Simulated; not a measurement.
# Lu4Ge8Re4, a composed functional: a self-consistent calculation at fixed positions

Program: an electronic-structure code (development build), plane waves with its own PAW datasets. The cell is a known structure type with other elements put in, at an estimated volume. It was generated, and needn't be a real material.

## Input

Lengths are in Å, energies in eV and positions fractional. Keys for the starting density, mixing and convergence are left out.

```yaml
crystal:
  lattice:
    - [0.0, 8.591409, 0.0]
    - [4.176702, 0.0, 0.0]
    - [2.088351, 4.295704, -8.033141]
  atoms:
    - { symbol: Lu, position: [0.7966, 0.2966, 0.4068] }
    - { symbol: Lu, position: [0.2034, 0.7034, 0.5932] }
    - { symbol: Lu, position: [0.76146, 0.5, 0.0] }
    - { symbol: Lu, position: [0.23854, 0.5, 0.0] }
    - { symbol: Ge, position: [0.92278, 0.92278, 0.15444] }
    - { symbol: Ge, position: [0.07722, 0.07722, 0.84556] }
    - { symbol: Ge, position: [0.46061, 0.30345, 0.3931] }
    - { symbol: Ge, position: [0.14629, 0.30345, 0.3931] }
    - { symbol: Ge, position: [0.53939, 0.69655, 0.6069] }
    - { symbol: Ge, position: [0.85371, 0.69655, 0.6069] }
    - { symbol: Ge, position: [0.57946, 0.07946, 0.84108] }
    - { symbol: Ge, position: [0.42054, 0.92054, 0.15892] }
    - { symbol: Re, position: [0.39578, 0.1474, 0.7052] }
    - { symbol: Re, position: [0.89902, 0.1474, 0.7052] }
    - { symbol: Re, position: [0.60422, 0.8526, 0.2948] }
    - { symbol: Re, position: [0.10098, 0.8526, 0.2948] }
kpoints:
  mp_grid: { grid: [3, 5, 3], shift: [0.0, 0.0, 0.5] }
magnetization:
  spin_polarized: false
scf:
  occupations: { method: fermi_dirac, width: 0.083 }
  lower_state_search: "off"
hamiltonian:
  pseudopotentials: { kind: paw }
  xc: { exchange: r2scan, correlation: pbesol }
basis:
  ecutwfc: 500
```

## Result

- Free energy: -137064.2697 eV per cell, -8566.5169 eV per atom (its zero depends on the PAW datasets)
- Energy extrapolated to zero smearing: -137064.1488 eV per cell
- Valence electrons: 272
- k-points at the start of the run: 16
- Spin: not polarised

Electrons near each atom are the smooth valence density's integral over a sphere (radii in Å: Lu 1.40, Ge 1.40, Re 1.40). The spheres may overlap, only waves up to 11 Å⁻¹ are summed, and the values aren't ionic charges.

| Atom | Electrons |
|---|---|
| Lu 1 | 22.96 |
| Lu 2 | 22.96 |
| Lu 3 | 22.78 |
| Lu 4 | 22.78 |
| Ge 5 | 13.52 |
| Ge 6 | 13.52 |
| Ge 7 | 13.56 |
| Ge 8 | 13.56 |
| Ge 9 | 13.56 |
| Ge 10 | 13.56 |
| Ge 11 | 13.31 |
| Ge 12 | 13.31 |
| Re 13 | 14.13 |
| Re 14 | 14.13 |
| Re 15 | 14.13 |
| Re 16 | 14.13 |

Long-wave Fourier components of the smooth valence density, as its integral over the cell times exp(-iG·r), in electrons:

| h k l | d, Å | Re | Im |
|---|---|---|---|
| 0 0 1 | 8.033 | -19.6 | 0.00 |
| 1 0 0 | 7.576 | 7.81 | 0.00 |
| 1 0 1 | 7.576 | 7.81 | 0.00 |
| 1 0 -1 | 4.545 | -6.69 | 0.00 |
| 1 0 2 | 4.545 | -6.69 | 0.00 |
| 2 0 1 | 4.296 | -16.3 | 0.00 |
| 0 1 0 | 4.042 | -0.35 | 0.00 |
| 0 1 1 | 4.042 | -0.35 | 0.00 |
| 0 0 2 | 4.017 | 11.4 | 0.00 |
| 2 0 0 | 3.788 | -21.6 | 0.00 |
| 2 0 2 | 3.788 | -21.6 | 0.00 |
| 1 1 1 | 3.756 | -17.0 | 0.00 |
| 1 -1 0 | 3.756 | -17.0 | 0.00 |
| 1 1 0 | 3.403 | 10.5 | 0.00 |

This state isn't known to be the ground state.
